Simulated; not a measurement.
# Sn2Al2Sr3, PBE: a self-consistent calculation at fixed positions

Program: an electronic-structure code (development build), plane waves with its own PAW datasets. The cell is strained, with displaced atoms. It was generated, and needn't be a real material.

## Input

Lengths are in Å, energies in eV and positions fractional. Keys for the starting density, mixing and convergence are left out.

```yaml
crystal:
  lattice:
    - [0.0084, -0.022946, 4.797047]
    - [4.334818, -0.018576, 0.007586]
    - [2.122033, 9.617721, -2.440667]
  atoms:
    - { symbol: Sn, position: [0.36371, 0.647762, 0.721246] }
    - { symbol: Sn, position: [0.620498, 0.359779, 0.276938] }
    - { symbol: Al, position: [0.436151, 0.062881, 0.867783] }
    - { symbol: Al, position: [0.567586, 0.931662, 0.126667] }
    - { symbol: Sr, position: [0.004618, 0.505211, 0.993201] }
    - { symbol: Sr, position: [0.189237, 0.825685, 0.368455] }
    - { symbol: Sr, position: [0.83688, 0.201133, 0.635692] }
kpoints:
  mp_grid: { grid: [4, 4, 2], shift: [0.0, 0.5, 0.5] }
magnetization:
  spin_polarized: false
scf:
  occupations: { method: fermi_dirac }
  lower_state_search: "off"
hamiltonian:
  pseudopotentials: { kind: paw }
  xc: pbe
basis:
  ecutwfc: 420
```

## Result

- Free energy: -23759.2299 eV per cell, -3394.1757 eV per atom (its zero depends on the PAW datasets)
- Energy extrapolated to zero smearing: -23759.1882 eV per cell
- Valence electrons: 64
- k-points at the start of the run: 16
- Spin: not polarised

Electrons near each atom are the smooth valence density's integral over a sphere (radii in Å: Sn 1.40, Al 1.40, Sr 1.40). The spheres may overlap, only waves up to 11 Å⁻¹ are summed, and the values aren't ionic charges.

| Atom | Electrons |
|---|---|
| Sn 1 | 12.50 |
| Sn 2 | 12.47 |
| Al 3 | 2.24 |
| Al 4 | 2.19 |
| Sr 5 | 8.05 |
| Sr 6 | 8.07 |
| Sr 7 | 8.08 |

Long-wave Fourier components of the smooth valence density, as its integral over the cell times exp(-iG·r), in electrons:

| h k l | d, Å | Re | Im |
|---|---|---|---|
| 0 0 1 | 9.615 | -4.01 | 0.58 |
| 0 0 2 | 4.808 | -15.7 | 0.40 |
| 1 0 -1 | 4.665 | -3.93 | -1.34 |
| 1 0 0 | 4.644 | -5.01 | -1.43 |
| 0 1 0 | 4.236 | -11.9 | 0.15 |
| 0 1 1 | 4.221 | -12.3 | -0.26 |
| 1 0 -2 | 3.858 | 11.8 | 0.67 |
| 1 0 1 | 3.823 | 10.2 | 2.06 |
| 0 1 -1 | 3.605 | 1.45 | 0.67 |
| 0 1 2 | 3.577 | 0.72 | 0.74 |
| 1 1 0 | 3.222 | 20.8 | -0.89 |
| 1 -1 -1 | 3.211 | 21.0 | 1.58 |
| 0 0 3 | 3.205 | 20.9 | 0.44 |
| 1 1 -1 | 3.067 | -16.8 | 1.43 |

This state isn't known to be the ground state.
